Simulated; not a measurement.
# Bi2N4Th4, PBE: a self-consistent calculation at fixed positions

Program: an electronic-structure code (development build), plane waves with its own PAW datasets. The cell is disordered. It was generated, and needn't be a real material.

## Input

Lengths are in Å, energies in eV and positions fractional. Keys for the starting density, mixing and convergence are left out.

```yaml
crystal:
  lattice:
    - [6.371175, 0.686942, -0.802337]
    - [-0.445288, 6.198074, -0.002639]
    - [-1.578163, 0.563755, 6.69615]
  atoms:
    - { symbol: Bi, position: [0.057076, 0.640585, 0.910363] }
    - { symbol: Bi, position: [0.509885, 0.638592, 0.84622] }
    - { symbol: "N", position: [0.28145, 0.928959, 0.128751] }
    - { symbol: "N", position: [0.947788, 0.320688, 0.379544] }
    - { symbol: "N", position: [0.251727, 0.12675, 0.321844] }
    - { symbol: "N", position: [0.934826, 0.397302, 0.644973] }
    - { symbol: Th, position: [0.080185, 0.746399, 0.429667] }
    - { symbol: Th, position: [0.543661, 0.550571, 0.324783] }
    - { symbol: Th, position: [0.644083, 0.112876, 0.06761] }
    - { symbol: Th, position: [0.686552, 0.016524, 0.595637] }
kpoints:
  mp_grid: { grid: [3, 3, 3], shift: [0.0, 0.0, 0.5] }
magnetization:
  spin_polarized: false
scf:
  occupations: { method: fermi_dirac }
  lower_state_search: "off"
hamiltonian:
  pseudopotentials: { kind: paw }
  xc: pbe
basis:
  ecutwfc: 420
```

## Result

- Free energy: -79257.8293 eV per cell, -7925.7829 eV per atom (its zero depends on the PAW datasets)
- Energy extrapolated to zero smearing: -79257.6892 eV per cell
- Valence electrons: 98
- k-points at the start of the run: 14
- Spin: not polarised

Electrons near each atom are the smooth valence density's integral over a sphere (radii in Å: Bi 1.40, N 1.02, Th 1.40). The spheres may overlap, only waves up to 11 Å⁻¹ are summed, and the values aren't ionic charges.

| Atom | Electrons |
|---|---|
| Bi 1 | 12.83 |
| Bi 2 | 13.01 |
| N 3 | 4.46 |
| N 4 | 4.39 |
| N 5 | 4.36 |
| N 6 | 4.48 |
| Th 7 | 8.50 |
| Th 8 | 8.54 |
| Th 9 | 8.48 |
| Th 10 | 8.54 |

Long-wave Fourier components of the smooth valence density, as the integral over the cell of the density times exp(-iG·r), in electrons:

| h k l | d, Å | Re | Im |
|---|---|---|---|
| 0 0 1 | 6.454 | 1.45 | -0.31 |
| 0 1 0 | 6.168 | -7.47 | 16.2 |
| 1 0 0 | 6.063 | -2.78 | 3.72 |
| 1 0 -1 | 5.448 | -1.10 | -5.67 |
| 0 1 1 | 4.743 | -13.3 | -0.68 |
| 1 1 0 | 4.491 | 5.38 | 2.23 |
| 0 1 -1 | 4.221 | 6.93 | 17.0 |
| 1 -1 0 | 4.174 | -14.1 | 1.80 |
| 1 -1 -1 | 4.151 | 6.83 | 1.84 |
| 1 1 -1 | 4.019 | 6.35 | 7.21 |
| 1 0 1 | 3.815 | -12.9 | -3.20 |
| 1 1 1 | 3.425 | -3.25 | 2.38 |
| 1 0 -2 | 3.367 | -0.35 | -1.26 |
| 0 0 2 | 3.227 | 2.01 | 14.5 |

This state isn't known to be the ground state.
